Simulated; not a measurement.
# HgH2K2, a composed functional: a self-consistent calculation at fixed positions

Program: an electronic-structure code (development build), plane waves with its own PAW datasets. The cell is a known structure type with other elements put in, at an estimated volume. It was generated, and needn't be a real material.

## Input

Lengths are in Å, energies in eV and positions fractional. Keys for the starting density, mixing and convergence are left out.

```yaml
crystal:
  lattice:
    - [0.0, 3.869588, 0.0]
    - [3.869588, 0.0, 0.0]
    - [1.934794, 1.934794, -6.897145]
  atoms:
    - { symbol: Hg, position: [0.0, 0.0, 0.0] }
    - { symbol: H, position: [0.1399, 0.1399, 0.7202] }
    - { symbol: H, position: [0.8601, 0.8601, 0.2798] }
    - { symbol: K, position: [0.3302, 0.3302, 0.3396] }
    - { symbol: K, position: [0.6698, 0.6698, 0.6604] }
kpoints:
  mp_grid: { grid: [3, 3, 2], shift: [0, 0, 0] }
magnetization:
  spin_polarized: false
scf:
  occupations: { method: fermi_dirac }
hamiltonian:
  pseudopotentials: { kind: paw }
  xc:
    exchange: pbe
    correlation: pbe
    exx: [{ coeff: 0.302, omega: 1.088 }, { coeff: 0.081 }]
basis:
  ecutwfc: 420
```

## Result

The hybrid ran on the mesh above. Its free energy and density were then corrected to a 5×5×3 mesh, by adding the change that a PBE run showed between the two meshes.

- Free energy: -16924.0384 eV per cell, -3384.8077 eV per atom (its zero depends on the PAW datasets)
- Valence electrons: 40
- k-points at the start of the run: 8
- Spin: not polarised

Electrons near each atom are the smooth valence density's integral over a sphere (radii in Å: Hg 1.40, H 0.66, K 1.40). The spheres may overlap, only waves up to 11 Å⁻¹ are summed, and the values aren't ionic charges.

| Atom | Electrons |
|---|---|
| Hg 1 | 18.58 |
| H 2 | 0.63 |
| H 3 | 0.63 |
| K 4 | 7.88 |
| K 5 | 7.88 |

Long-wave Fourier components of the smooth valence density, as its integral over the cell times exp(-iG·r), in electrons:

| h k l | d, Å | Re | Im |
|---|---|---|---|
| 0 0 1 | 6.897 | 9.54 | 0.00 |
| 0 1 0 | 3.726 | 9.90 | 0.00 |
| 0 1 1 | 3.726 | 9.88 | 0.00 |
| 1 0 0 | 3.726 | 9.90 | 0.00 |
| 1 0 1 | 3.726 | 9.88 | 0.00 |
| 0 0 2 | 3.449 | 7.56 | 0.00 |
| 0 1 2 | 2.961 | 20.9 | 0.00 |
| 0 1 -1 | 2.961 | 20.9 | 0.00 |
| 1 0 2 | 2.961 | 20.9 | 0.00 |
| 1 0 -1 | 2.961 | 20.9 | 0.00 |
| 1 1 1 | 2.736 | 22.2 | 0.00 |
| 1 -1 0 | 2.736 | 22.2 | 0.00 |
| 1 1 0 | 2.543 | 5.78 | 0.00 |
| 1 1 2 | 2.543 | 5.78 | 0.00 |

This state isn't known to be the ground state.
